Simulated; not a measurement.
# V4Te8, r2SCAN: a self-consistent calculation at fixed positions

Program: an electronic-structure code (development build), plane waves with its own PAW datasets. The cell is a known structure type with other elements put in, at an estimated volume. It was generated, and needn't be a real material.

## Input

Lengths are in Å, energies in eV and positions fractional. Keys for the starting density, mixing and convergence are left out.

```yaml
crystal:
  lattice:
    - [6.166738, 0.0, 0.0]
    - [0.0, 3.431856, 0.0]
    - [0.0, 0.0, 13.811844]
  atoms:
    - { symbol: V, position: [0.5414, 0.0, 0.9851] }
    - { symbol: V, position: [0.4586, 0.5, 0.4851] }
    - { symbol: V, position: [0.9005, 0.5, 0.0] }
    - { symbol: V, position: [0.0995, 0.0, 0.5] }
    - { symbol: Te, position: [0.2941, 0.5, 0.0965] }
    - { symbol: Te, position: [0.7059, 0.0, 0.5965] }
    - { symbol: Te, position: [0.3559, 0.0, 0.3449] }
    - { symbol: Te, position: [0.6441, 0.5, 0.8449] }
    - { symbol: Te, position: [0.8517, 0.5, 0.3893] }
    - { symbol: Te, position: [0.1483, 0.0, 0.8893] }
    - { symbol: Te, position: [0.8002, 0.0, 0.14] }
    - { symbol: Te, position: [0.1998, 0.5, 0.64] }
kpoints:
  mp_grid: { grid: [3, 5, 2], shift: [0.0, 0.5, 0.0] }
magnetization:
  spin_polarized: false
scf:
  occupations: { method: gaussian, width: 0.1779 }
  lower_state_search: "off"
hamiltonian:
  pseudopotentials: { kind: paw }
  xc: r2scan
basis:
  ecutwfc: 500
```

## Result

- Free energy: -67630.6349 eV per cell, -5635.8862 eV per atom (its zero depends on the PAW datasets)
- Energy extrapolated to zero smearing: -67630.5670 eV per cell
- Valence electrons: 180
- k-points at the start of the run: 12
- Spin: not polarised

Electrons near each atom are the smooth valence density's integral over a sphere (radii in Å: V 1.40, Te 1.40). The spheres may overlap, only waves up to 11 Å⁻¹ are summed, and the values aren't ionic charges.

| Atom | Electrons |
|---|---|
| V 1 | 12.25 |
| V 2 | 12.25 |
| V 3 | 12.26 |
| V 4 | 12.26 |
| Te 5 | 14.13 |
| Te 6 | 14.13 |
| Te 7 | 14.19 |
| Te 8 | 14.19 |
| Te 9 | 14.14 |
| Te 10 | 14.14 |
| Te 11 | 14.20 |
| Te 12 | 14.20 |

Long-wave Fourier components of the smooth valence density, as the integral over the cell of the density times exp(-iG·r), in electrons:

| h k l | d, Å | Re | Im |
|---|---|---|---|
| 0 0 2 | 6.906 | 45.9 | 4.22 |
| 1 0 0 | 6.167 | -3.14 | 0.00 |
| 1 0 1 | 5.631 | 0.73 | 9.30 |
| 1 0 -1 | 5.631 | -0.73 | 9.30 |
| 1 0 2 | 4.600 | 1.54 | -4.65 |
| 1 0 -2 | 4.600 | 1.54 | 4.65 |
| 1 0 3 | 3.689 | -0.16 | -5.43 |
| 1 0 -3 | 3.689 | 0.16 | -5.43 |
| 0 0 4 | 3.453 | -34.9 | -6.38 |
| 0 1 1 | 3.331 | 0.37 | -6.23 |
| 0 1 -1 | 3.331 | 0.37 | 6.23 |
| 2 0 0 | 3.083 | -21.9 | 0.00 |
| 1 0 4 | 3.013 | -5.03 | 11.5 |
| 1 0 -4 | 3.013 | -5.03 | -11.5 |

This state isn't known to be the ground state.
